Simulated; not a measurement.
# HK2Br6, PBE: a self-consistent calculation at fixed positions

Program: an electronic-structure code (development build), plane waves with its own PAW datasets. The cell is a known structure type with other elements put in, at an estimated volume. It was generated, and needn't be a real material.

## Input

Lengths are in Å, energies in eV and positions fractional. Keys for the starting density, mixing and convergence are left out.

```yaml
crystal:
  lattice:
    - [0.0, 5.183472, 5.183472]
    - [5.183472, 0.0, 5.183472]
    - [5.183472, 5.183472, 0.0]
  atoms:
    - { symbol: H, position: [0.0, 0.0, 0.0] }
    - { symbol: K, position: [0.25, 0.25, 0.25] }
    - { symbol: K, position: [0.75, 0.75, 0.75] }
    - { symbol: Br, position: [0.76, 0.24, 0.24] }
    - { symbol: Br, position: [0.24, 0.76, 0.24] }
    - { symbol: Br, position: [0.24, 0.76, 0.76] }
    - { symbol: Br, position: [0.76, 0.24, 0.76] }
    - { symbol: Br, position: [0.24, 0.24, 0.76] }
    - { symbol: Br, position: [0.76, 0.76, 0.24] }
kpoints:
  mp_grid: { grid: [3, 3, 3], shift: [0.0, 0.0, 0.0] }
magnetization:
  spin_polarized: false
scf:
  occupations: { method: fermi_dirac, width: 0.0232 }
  lower_state_search: "off"
hamiltonian:
  pseudopotentials: { kind: paw }
  xc: pbe
basis:
  ecutwfc: 420
```

## Result

- Free energy: -19793.7008 eV per cell, -2199.3001 eV per atom (its zero depends on the PAW datasets)
- Energy extrapolated to zero smearing: -19793.6754 eV per cell
- Valence electrons: 61
- k-points at the start of the run: 4
- Spin: not polarised

Electrons near each atom are the smooth valence density's integral over a sphere (radii in Å: H 0.66, K 1.40, Br 1.40). The spheres may overlap, only waves up to 11 Å⁻¹ are summed, and the values aren't ionic charges.

| Atom | Electrons |
|---|---|
| H 1 | 0.35 |
| K 2 | 7.78 |
| K 3 | 7.78 |
| Br 4 | 5.87 |
| Br 5 | 5.87 |
| Br 6 | 5.87 |
| Br 7 | 5.87 |
| Br 8 | 5.87 |
| Br 9 | 5.87 |

Long-wave Fourier components of the smooth valence density, as its integral over the cell times exp(-iG·r), in electrons:

| h k l | d, Å | Re | Im |
|---|---|---|---|
| 0 0 1 | 5.985 | 2.90 | 0.00 |
| 0 1 0 | 5.985 | 2.90 | 0.00 |
| 1 0 0 | 5.985 | 2.90 | 0.00 |
| 1 1 1 | 5.985 | 2.90 | 0.00 |
| 0 1 1 | 5.184 | -2.75 | 0.00 |
| 1 0 1 | 5.184 | -2.75 | 0.00 |
| 1 1 0 | 5.184 | -2.75 | 0.00 |
| 0 1 -1 | 3.665 | 4.69 | 0.00 |
| 1 0 -1 | 3.665 | 4.69 | 0.00 |
| 1 1 2 | 3.665 | 4.69 | 0.00 |
| 1 2 1 | 3.665 | 4.69 | 0.00 |
| 1 -1 0 | 3.665 | 4.69 | 0.00 |
| 2 1 1 | 3.665 | 4.69 | 0.00 |
| 0 1 2 | 3.126 | 0.12 | 0.00 |

This state isn't known to be the ground state.
